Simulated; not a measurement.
# Si3O6, PBE: a self-consistent calculation at fixed positions

Program: an electronic-structure code (development build), plane waves with its own PAW datasets. The cell is a slab in vacuum. It was generated, and needn't be a real material.

## Input

Lengths are in Å, energies in eV and positions fractional. Keys for the starting density, mixing and convergence are left out.

```yaml
crystal:
  lattice:
    - [4.852299, 0.0, 0.0]
    - [0.070349, -5.605085, 0.0]
    - [0.0, 0.0, 20.52750782]
  atoms:
    - { symbol: Si, position: [0.711506, 0.653431, 0.51964825] }
    - { symbol: Si, position: [0.194843, 0.319638, 0.50812106] }
    - { symbol: Si, position: [0.487132, 0.001689, 0.41407852] }
    - { symbol: O, position: [0.804823, 0.780915, 0.58592148] }
    - { symbol: O, position: [0.905508, 0.447064, 0.49645895] }
    - { symbol: O, position: [0.185712, 0.097178, 0.56202366] }
    - { symbol: O, position: [0.303377, 0.192886, 0.44083229] }
    - { symbol: O, position: [0.398158, 0.515793, 0.52979634] }
    - { symbol: O, position: [0.67198, 0.874812, 0.46776298] }
kpoints:
  mp_grid: { grid: [4, 3, 1], shift: [0.5, 0.0, 0.0] }
magnetization:
  spin_polarized: false
scf:
  occupations: { method: fermi_dirac }
  lower_state_search: "off"
hamiltonian:
  pseudopotentials: { kind: paw }
  xc: pbe
efield:
  axis: 3
  dipole_correction: true
  amplitude: -0.03
basis:
  ecutwfc: 420
```

## Result

- Free energy: -5311.4802 eV per cell, -590.1645 eV per atom (its zero depends on the PAW datasets)
- Energy extrapolated to zero smearing: -5311.3263 eV per cell
- Valence electrons: 48
- k-points at the start of the run: 6
- Spin: not polarised

Electrons near each atom are the smooth valence density's integral over a sphere (radii in Å: Si 1.40, O 0.95). The spheres may overlap, only waves up to 11 Å⁻¹ are summed, and the values aren't ionic charges.

| Atom | Electrons |
|---|---|
| Si 1 | 7.12 |
| Si 2 | 7.52 |
| Si 3 | 5.78 |
| O 4 | 5.55 |
| O 5 | 6.05 |
| O 6 | 5.51 |
| O 7 | 6.04 |
| O 8 | 5.95 |
| O 9 | 5.95 |

Long-wave Fourier components of the smooth valence density, as its integral over the cell times exp(-iG·r), in electrons:

| h k l | d, Å | Re | Im |
|---|---|---|---|
| 0 0 1 | 20.527 | -44.8 | 1.77 |
| 0 0 2 | 10.264 | 36.3 | -3.21 |
| 0 0 3 | 6.843 | -25.0 | 3.90 |
| 0 1 0 | 5.605 | 0.89 | -0.47 |
| 0 1 1 | 5.407 | -2.87 | -0.84 |
| 0 1 -1 | 5.407 | 3.09 | 2.37 |
| 0 0 4 | 5.132 | 13.6 | -3.50 |
| 0 1 2 | 4.919 | 2.27 | 1.40 |
| 0 1 -2 | 4.919 | -7.71 | -4.32 |
| 1 0 0 | 4.852 | -2.28 | -0.59 |
| 1 0 1 | 4.722 | 0.90 | 3.73 |
| 1 0 -1 | 4.722 | 3.22 | -2.51 |
| 1 0 2 | 4.386 | 0.06 | -5.75 |
| 1 0 -2 | 4.386 | -3.11 | 4.60 |

This state isn't known to be the ground state.
